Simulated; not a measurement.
# Ba2CuBrO2, PBE with spin-orbit coupling: a self-consistent calculation at fixed positions

Program: an electronic-structure code (development build), plane waves with its own PAW datasets. The cell is strained, with displaced atoms. It was generated, and needn't be a real material.

## Input

Lengths are in Å, energies in eV and positions fractional. Keys for the starting density, mixing and convergence are left out.

```yaml
crystal:
  lattice:
    - [4.19012, 0.023684, -0.024378]
    - [-2.074549, 3.698845, 0.079236]
    - [-2.144061, 1.402383, 9.761326]
  atoms:
    - { symbol: Ba, position: [0.746004, 0.244072, 0.24177] }
    - { symbol: Ba, position: [0.24757, 0.743868, 0.761378] }
    - { symbol: Cu, position: [0.501934, 0.508476, 0.496498], spin: 1, spin_axis: [-0.21245, 0.13896, 0.96724] }
    - { symbol: Br, position: [0.004737, 0.001734, 0.001143] }
    - { symbol: O, position: [0.427811, 0.552412, 0.316354] }
    - { symbol: O, position: [0.556733, 0.443533, 0.684241] }
kpoints:
  mp_grid: { grid: [5, 5, 2], shift: [0.0, 0.0, 0.5] }
magnetization:
  noncollinear: true
  spin_orbit: true
scf:
  occupations: { method: gaussian, width: 0.0675 }
hamiltonian:
  pseudopotentials: { kind: paw_fr }
  xc: pbe
basis:
  ecutwfc: 420
```

## Result

- Free energy: -22459.9502 eV per cell, -3743.3250 eV per atom (its zero depends on the PAW datasets)
- Energy extrapolated to zero smearing: -22459.9502 eV per cell
- Valence electrons: 58
- k-points at the start of the run: 50
- Spin: spinor wavefunctions, with every site's spin moment under 0.01 μB

Electrons near each atom are the smooth valence density's integral over a sphere (radii in Å: Ba 1.40, Cu 1.40, Br 1.40, O 0.95). The spheres may overlap, only waves up to 11 Å⁻¹ are summed, and the values aren't ionic charges.

| Atom | Electrons |
|---|---|
| Ba 1 | 7.42 |
| Ba 2 | 7.42 |
| Cu 3 | 19.26 |
| Br 4 | 6.14 |
| O 5 | 5.70 |
| O 6 | 5.65 |

Long-wave Fourier components of the smooth valence density, as its integral over the cell times exp(-iG·r), in electrons:

| h k l | d, Å | Re | Im |
|---|---|---|---|
| 0 0 1 | 9.722 | -15.7 | -0.45 |
| 0 0 2 | 4.861 | 1.92 | 0.94 |
| 0 1 0 | 3.662 | -21.4 | 0.67 |
| 1 0 0 | 3.641 | -21.2 | -0.38 |
| 0 1 1 | 3.626 | 17.2 | -0.75 |
| 1 -1 -1 | 3.615 | -21.6 | -0.70 |
| 1 0 -1 | 3.549 | 17.6 | -0.52 |
| 1 -1 0 | 3.500 | 17.6 | 0.98 |
| 1 -1 -2 | 3.287 | 26.6 | -0.03 |
| 1 0 1 | 3.285 | 26.6 | 0.11 |
| 0 1 -1 | 3.258 | 27.0 | -0.75 |
| 0 0 3 | 3.240 | -4.10 | -1.07 |
| 0 1 2 | 3.183 | -8.89 | 0.07 |
| 1 0 -2 | 3.093 | -9.39 | 0.91 |

This state isn't known to be the ground state.
